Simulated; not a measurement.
# PtCoF6, PBE +U: a self-consistent calculation at fixed positions

Program: an electronic-structure code (development build), plane waves with its own PAW datasets. The cell is strained, with displaced atoms. It was generated, and needn't be a real material.

## Input

Lengths are in Å, energies in eV and positions fractional. Keys for the starting density, mixing and convergence are left out.

```yaml
crystal:
  lattice:
    - [4.902697, 0.229789, 0.057395]
    - [-2.252346, 4.130886, -0.104246]
    - [-0.079827, -2.910832, 4.91847]
  atoms:
    - { symbol: Pt, position: [0.008123, 0.012163, 0.997476] }
    - { symbol: Co, position: [0.496997, 0.011721, 0.490291] }
    - { symbol: F, position: [0.240808, 0.873551, 0.709838] }
    - { symbol: F, position: [0.898441, 0.204333, 0.801418] }
    - { symbol: F, position: [0.59095, 0.497401, 0.747282] }
    - { symbol: F, position: [0.785232, 0.096107, 0.242932] }
    - { symbol: F, position: [0.157579, 0.940508, 0.250736] }
    - { symbol: F, position: [0.395607, 0.449555, 0.21715] }
kpoints:
  mp_grid: { grid: [4, 5, 4], shift: [0.5, 0.5, 0.5] }
magnetization:
  spin_polarized: true
scf:
  occupations: { method: gaussian, width: 0.0885 }
hamiltonian:
  pseudopotentials: { kind: paw }
  xc: pbe
  hubbard:
    projectors: all-electron-ortho-atomic
    sites: [{ species: Co, l: d, u_eff: 4.02 }]
basis:
  ecutwfc: 420
```

## Result

- Free energy: -22492.5639 eV per cell, -2811.5705 eV per atom (its zero depends on the PAW datasets)
- Energy extrapolated to zero smearing: -22492.5639 eV per cell
- Valence electrons: 77
- k-points at the start of the run: 40
- Spin: collinear
- Total spin moment of the cell: about 3.0 μB

Electrons near each atom are the smooth valence density's integral over a sphere (radii in Å: Pt 1.40, Co 1.39, F 0.96). The spheres may overlap, only waves up to 11 Å⁻¹ are summed, and the values aren't ionic charges. The spin moments are the program's own, from other spheres that don't overlap.

| Atom | Electrons | Spin moment, μB |
|---|---|---|
| Pt 1 | 17.87 | 0.03 |
| Co 2 | 16.58 | 2.51 |
| F 3 | 6.72 | 0.03 |
| F 4 | 6.74 | 0.02 |
| F 5 | 6.70 | 0.04 |
| F 6 | 6.82 | 0.01 |
| F 7 | 6.84 | 0.02 |
| F 8 | 6.74 | 0.02 |

Eigenvalues of the Hubbard occupation matrices (spin up; spin down):

- Co 2 3d: 0.98 0.98 1.00 1.00 1.00; 0.04 0.09 0.10 0.98 1.00

Long-wave Fourier components of the smooth valence density, as the integral over the cell of the density times exp(-iG·r), in electrons:

| h k l | d, Å | Re | Im |
|---|---|---|---|
| 0 0 1 | 4.865 | 1.54 | -0.95 |
| 1 0 0 | 4.230 | -0.76 | -3.03 |
| 0 1 -1 | 4.102 | -0.52 | 2.53 |
| 1 -1 0 | 3.881 | 2.61 | -1.43 |
| 1 0 -1 | 3.771 | 30.1 | 0.84 |
| 1 -1 1 | 3.612 | 30.4 | 0.82 |
| 0 1 0 | 3.604 | 30.0 | -6.49 |
| 1 0 1 | 2.818 | 19.3 | 2.37 |
| 0 1 -2 | 2.813 | 14.0 | -1.01 |
| 1 -1 -1 | 2.666 | 18.8 | 8.11 |
| 1 1 -1 | 2.548 | 8.21 | -2.86 |
| 2 -1 0 | 2.443 | -0.69 | 2.87 |
| 0 0 2 | 2.432 | -7.04 | -0.30 |
| 1 0 -2 | 2.430 | 2.67 | -1.98 |

This state isn't known to be the ground state.
